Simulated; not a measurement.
# O5B2Ba6P2, r2SCAN: a self-consistent calculation at fixed positions

Program: an electronic-structure code (development build), plane waves with its own PAW datasets. The cell is a crystal's, with a point defect. It was generated, and needn't be a real material.

## Input

Lengths are in Å, energies in eV and positions fractional. Keys for the starting density, mixing and convergence are left out.

```yaml
crystal:
  lattice:
    - [2.831873, 4.94065, 0.02034]
    - [-2.794927, 4.919319, -0.103779]
    - [0.30468, -0.118253, 13.660905]
  atoms:
    - { symbol: O, position: [0.515451, 0.524869, 0.249777] }
    - { symbol: O, position: [0.481178, 0.037142, 0.75043] }
    - { symbol: O, position: [0.470577, 0.486032, 0.757437] }
    - { symbol: O, position: [0.534966, 0.944393, 0.24945] }
    - { symbol: O, position: [0.032569, 0.489376, 0.749073] }
    - { symbol: B, position: [0.328978, 0.325888, 0.75361] }
    - { symbol: B, position: [0.662825, 0.669177, 0.24843] }
    - { symbol: Ba, position: [0.332674, 0.330557, 0.101779] }
    - { symbol: Ba, position: [0.666481, 0.665849, 0.598748] }
    - { symbol: Ba, position: [0.334964, 0.335127, 0.399082] }
    - { symbol: Ba, position: [0.66938, 0.66277, 0.903293] }
    - { symbol: Ba, position: [0.00326, 0.988373, 0.252194] }
    - { symbol: Ba, position: [0.992964, 0.005115, 0.754252] }
    - { symbol: P, position: [0.002518, 0.000244, 0.002155] }
    - { symbol: P, position: [0.002701, 0.99858, 0.496966] }
kpoints:
  mp_grid: { grid: [4, 4, 2], shift: [0.5, 0.0, 0.0] }
magnetization:
  spin_polarized: false
scf:
  occupations: { method: fermi_dirac }
  lower_state_search: "off"
hamiltonian:
  pseudopotentials: { kind: paw }
  xc: r2scan
basis:
  ecutwfc: 500
```

## Result

- Free energy: -40480.9269 eV per cell, -2698.7285 eV per atom (its zero depends on the PAW datasets)
- Energy extrapolated to zero smearing: -40480.9260 eV per cell
- Valence electrons: 106
- k-points at the start of the run: 16
- Spin: not polarised

Electrons near each atom are the smooth valence density's integral over a sphere (radii in Å: O 0.95, B 1.15, Ba 1.40, P 1.39). The spheres may overlap, only waves up to 11 Å⁻¹ are summed, and the values aren't ionic charges.

| Atom | Electrons |
|---|---|
| O 1 | 5.81 |
| O 2 | 5.84 |
| O 3 | 5.78 |
| O 4 | 5.88 |
| O 5 | 5.80 |
| B 6 | 4.49 |
| B 7 | 4.20 |
| Ba 8 | 7.33 |
| Ba 9 | 7.33 |
| Ba 10 | 7.33 |
| Ba 11 | 7.33 |
| Ba 12 | 7.37 |
| Ba 13 | 7.37 |
| P 14 | 4.30 |
| P 15 | 4.30 |

Long-wave Fourier components of the smooth valence density, as its integral over the cell times exp(-iG·r), in electrons:

| h k l | d, Å | Re | Im |
|---|---|---|---|
| 0 0 1 | 13.649 | 0.55 | 5.40 |
| 0 0 2 | 6.825 | -31.0 | 1.11 |
| 1 1 0 | 4.929 | -0.27 | 0.81 |
| 1 0 0 | 4.901 | -10.5 | -0.76 |
| 0 1 0 | 4.867 | -0.57 | 0.90 |
| 1 1 -1 | 4.662 | -4.09 | 5.20 |
| 1 0 1 | 4.658 | -4.79 | 5.33 |
| 0 1 -1 | 4.654 | 3.13 | 4.99 |
| 1 1 1 | 4.611 | 4.26 | -5.43 |
| 1 0 -1 | 4.569 | 4.36 | -5.25 |
| 0 0 3 | 4.550 | -1.08 | -5.36 |
| 0 1 1 | 4.518 | -3.23 | -5.23 |
| 0 1 -2 | 4.054 | -0.19 | -0.32 |
| 1 0 2 | 4.039 | 9.75 | 1.00 |

This state isn't known to be the ground state.
